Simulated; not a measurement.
# Sm4P8, PBE: a self-consistent calculation at fixed positions

Program: an electronic-structure code (development build), plane waves with its own PAW datasets. The cell is a known structure type with other elements put in, at an estimated volume. It was generated, and needn't be a real material.

## Input

Lengths are in Å, energies in eV and positions fractional. Keys for the starting density, mixing and convergence are left out.

```yaml
crystal:
  lattice:
    - [7.34499465, 4.76918481, 0.0]
    - [3.67249732, -2.38459241, 0.0]
    - [1.78508058, 0.0, -7.15955796]
  atoms:
    - { symbol: Sm, position: [0.101, 0.798, 0.75] }
    - { symbol: Sm, position: [0.601, 0.798, 0.75] }
    - { symbol: Sm, position: [0.399, 0.202, 0.25] }
    - { symbol: Sm, position: [0.899, 0.202, 0.25] }
    - { symbol: P, position: [0.211, 0.158, 0.918] }
    - { symbol: P, position: [0.711, 0.158, 0.918] }
    - { symbol: P, position: [0.421, 0.578, 0.582] }
    - { symbol: P, position: [0.921, 0.578, 0.582] }
    - { symbol: P, position: [0.289, 0.842, 0.082] }
    - { symbol: P, position: [0.789, 0.842, 0.082] }
    - { symbol: P, position: [0.079, 0.422, 0.418] }
    - { symbol: P, position: [0.579, 0.422, 0.418] }
kpoints:
  mp_grid: { grid: [3, 5, 3], shift: [0.5, 0.5, 0.5] }
magnetization:
  spin_polarized: true
scf:
  occupations: { method: gaussian, width: 0.0463 }
hamiltonian:
  pseudopotentials: { kind: paw }
  xc: pbe
basis:
  ecutwfc: 420
```

## Result

- Free energy: -39018.5998 eV per cell, -3251.5500 eV per atom (its zero depends on the PAW datasets)
- Energy extrapolated to zero smearing: -39018.5847 eV per cell
- Valence electrons: 104
- k-points at the start of the run: 23 (the crystal's symmetry wasn't imposed)
- Spin: collinear
- Total spin moment of the cell: about 0.0 μB

Electrons near each atom are the smooth valence density's integral over a sphere (radii in Å: Sm 1.40, P 1.39). The spheres may overlap, only waves up to 11 Å⁻¹ are summed, and the values aren't ionic charges. The spin moments are the program's own, from other spheres that don't overlap.

| Atom | Electrons | Spin moment, μB |
|---|---|---|
| Sm 1 | 13.91 | 5.49 |
| Sm 2 | 13.91 | 5.49 |
| Sm 3 | 13.91 | -5.49 |
| Sm 4 | 13.91 | -5.49 |
| P 5 | 5.46 | -0.01 |
| P 6 | 5.46 | -0.01 |
| P 7 | 5.46 | -0.01 |
| P 8 | 5.46 | -0.01 |
| P 9 | 5.46 | 0.01 |
| P 10 | 5.46 | 0.01 |
| P 11 | 5.46 | 0.01 |
| P 12 | 5.46 | 0.01 |

Long-wave Fourier components of the smooth valence density, as its integral over the cell times exp(-iG·r), in electrons:

| h k l | d, Å | Re | Im |
|---|---|---|---|
| 2 0 0 | 3.964 | 8.88 | 0.00 |
| 0 1 0 | 3.964 | 8.87 | 0.00 |
| 2 0 1 | 3.684 | 24.9 | 0.00 |
| 0 1 1 | 3.684 | -24.9 | 0.00 |
| 0 0 2 | 3.580 | -30.5 | 0.00 |
| 2 1 0 | 3.563 | 22.9 | 0.00 |
| 2 0 -1 | 3.285 | -45.5 | 0.00 |
| 0 1 -1 | 3.285 | 45.5 | 0.00 |
| 2 1 2 | 2.901 | -45.5 | 0.00 |
| 2 0 2 | 2.854 | -3.66 | 0.00 |
| 0 1 2 | 2.854 | -3.67 | 0.00 |
| 0 1 -2 | 2.495 | -14.5 | 0.00 |
| 2 0 -2 | 2.495 | -14.5 | 0.00 |
| 2 -1 0 | 2.385 | -23.4 | 0.00 |

This state isn't known to be the ground state. An open f shell has many self-consistent states, and a run often ends in a higher one.
